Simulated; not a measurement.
# BaYb2NiO5, PBE: a self-consistent calculation at fixed positions

Program: an electronic-structure code (development build), plane waves with its own PAW datasets. The cell matches entry 1006060 of the Crystallography Open Database, at 1.022 times its volume per atom.

## Input

Lengths are in Å, energies in eV and positions fractional. Keys for the starting density, mixing and convergence are left out.

```yaml
crystal:
  lattice:
    - [0.0, 5.748966, 0.0]
    - [3.772569, 0.0, 0.0]
    - [1.886284, 2.874483, -5.560903]
  atoms:
    - { symbol: Ba, position: [0.5, 0.5, 0.0] }
    - { symbol: Yb, position: [0.20323, 0.70323, 0.59354] }
    - { symbol: Yb, position: [0.79677, 0.29677, 0.40646] }
    - { symbol: Ni, position: [0.0, 0.0, 0.0] }
    - { symbol: O, position: [0.3897, 0.1504, 0.6992] }
    - { symbol: O, position: [0.9111, 0.1504, 0.6992] }
    - { symbol: O, position: [0.6103, 0.8496, 0.3008] }
    - { symbol: O, position: [0.0889, 0.8496, 0.3008] }
    - { symbol: O, position: [0.0, 0.5, 0.0] }
kpoints:
  mp_grid: { grid: [4, 5, 3], shift: [0.5, 0.5, 0.5] }
magnetization:
  spin_polarized: false
scf:
  occupations: { method: fermi_dirac }
  lower_state_search: "off"
hamiltonian:
  pseudopotentials: { kind: paw }
  xc: pbe
basis:
  ecutwfc: 420
```

## Result

- Free energy: -42225.4331 eV per cell, -4691.7148 eV per atom (its zero depends on the PAW datasets)
- Energy extrapolated to zero smearing: -42225.1742 eV per cell
- Valence electrons: 106
- k-points at the start of the run: 30
- Spin: not polarised

Electrons near each atom are the smooth valence density's integral over a sphere (radii in Å: Ba 1.40, Yb 1.40, Ni 1.38, O 0.95). The spheres may overlap, only waves up to 11 Å⁻¹ are summed, and the values aren't ionic charges.

| Atom | Electrons |
|---|---|
| Ba 1 | 7.38 |
| Yb 2 | 22.22 |
| Yb 3 | 22.22 |
| Ni 4 | 18.05 |
| O 5 | 5.65 |
| O 6 | 5.65 |
| O 7 | 5.65 |
| O 8 | 5.65 |
| O 9 | 5.77 |

Long-wave Fourier components of the smooth valence density, as its integral over the cell times exp(-iG·r), in electrons:

| h k l | d, Å | Re | Im |
|---|---|---|---|
| 0 0 1 | 5.561 | -13.0 | 0.00 |
| 1 0 0 | 5.107 | 27.7 | 0.00 |
| 1 0 1 | 5.107 | 27.7 | 0.00 |
| 0 1 0 | 3.573 | 6.28 | 0.00 |
| 0 1 1 | 3.573 | 6.28 | 0.00 |
| 1 1 1 | 3.154 | -19.7 | 0.00 |
| 1 -1 0 | 3.154 | -19.7 | 0.00 |
| 1 0 2 | 3.116 | -12.4 | 0.00 |
| 1 0 -1 | 3.116 | -12.4 | 0.00 |
| 2 0 1 | 2.874 | 35.1 | 0.00 |
| 0 0 2 | 2.780 | 18.5 | 0.00 |
| 1 1 0 | 2.744 | 37.0 | 0.00 |
| 1 1 2 | 2.744 | 37.0 | 0.00 |
| 1 -1 1 | 2.744 | 37.0 | 0.00 |

This state isn't known to be the ground state.
